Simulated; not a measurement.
# KScTe2, a composed functional: a self-consistent calculation at fixed positions

Program: an electronic-structure code (development build), plane waves with its own PAW datasets. The cell is a known structure type with other elements put in, then strained and with its atoms displaced. It was generated, and needn't be a real material.

## Input

Lengths are in Å, energies in eV and positions fractional. Keys for the starting density, mixing and convergence are left out.

```yaml
crystal:
  lattice:
    - [4.182203, -0.036079, -0.050443]
    - [-2.122347, 3.916836, 0.032043]
    - [-2.191268, 1.331653, 7.996484]
  atoms:
    - { symbol: K, position: [0.99489, 0.003887, 0.004557] }
    - { symbol: Sc, position: [0.543909, 0.532737, 0.509787] }
    - { symbol: Te, position: [0.215795, 0.737528, 0.719594] }
    - { symbol: Te, position: [0.76313, 0.242571, 0.287222] }
kpoints:
  mp_grid: { grid: [5, 5, 3], shift: [0.5, 0.5, 0.0] }
magnetization:
  spin_polarized: false
scf:
  occupations: { method: fermi_dirac, width: 0.1096 }
  lower_state_search: "off"
hamiltonian:
  pseudopotentials: { kind: paw }
  xc: { exchange: pbe, correlation: lyp }
basis:
  ecutwfc: 420
```

## Result

- Free energy: -17632.5638 eV per cell, -4408.1410 eV per atom (its zero depends on the PAW datasets)
- Energy extrapolated to zero smearing: -17632.5631 eV per cell
- Valence electrons: 52
- k-points at the start of the run: 38
- Spin: not polarised

Electrons near each atom are the smooth valence density's integral over a sphere (radii in Å: K 1.40, Sc 1.40, Te 1.40). The spheres may overlap, only waves up to 11 Å⁻¹ are summed, and the values aren't ionic charges.

| Atom | Electrons |
|---|---|
| K 1 | 7.88 |
| Sc 2 | 9.36 |
| Te 3 | 14.26 |
| Te 4 | 14.21 |

Long-wave Fourier components of the smooth valence density, as its integral over the cell times exp(-iG·r), in electrons:

| h k l | d, Å | Re | Im |
|---|---|---|---|
| 0 0 1 | 7.967 | -8.04 | 0.49 |
| 0 0 2 | 3.984 | -7.48 | -0.38 |
| 0 1 0 | 3.846 | -1.61 | 1.37 |
| 0 1 1 | 3.710 | -8.72 | -3.16 |
| 1 -1 -1 | 3.679 | 0.39 | 0.62 |
| 1 0 0 | 3.607 | 2.19 | 2.37 |
| 1 -1 0 | 3.521 | -8.52 | -0.25 |
| 1 0 -1 | 3.518 | -8.72 | -3.06 |
| 0 1 -1 | 3.260 | 31.9 | 0.72 |
| 1 -1 -2 | 3.184 | 30.9 | 1.83 |
| 1 0 1 | 3.095 | 29.3 | -1.28 |
| 0 1 2 | 3.026 | 7.25 | 1.81 |
| 1 0 -2 | 2.933 | 3.85 | 1.98 |
| 1 -1 1 | 2.900 | 5.05 | 0.83 |

This state isn't known to be the ground state.
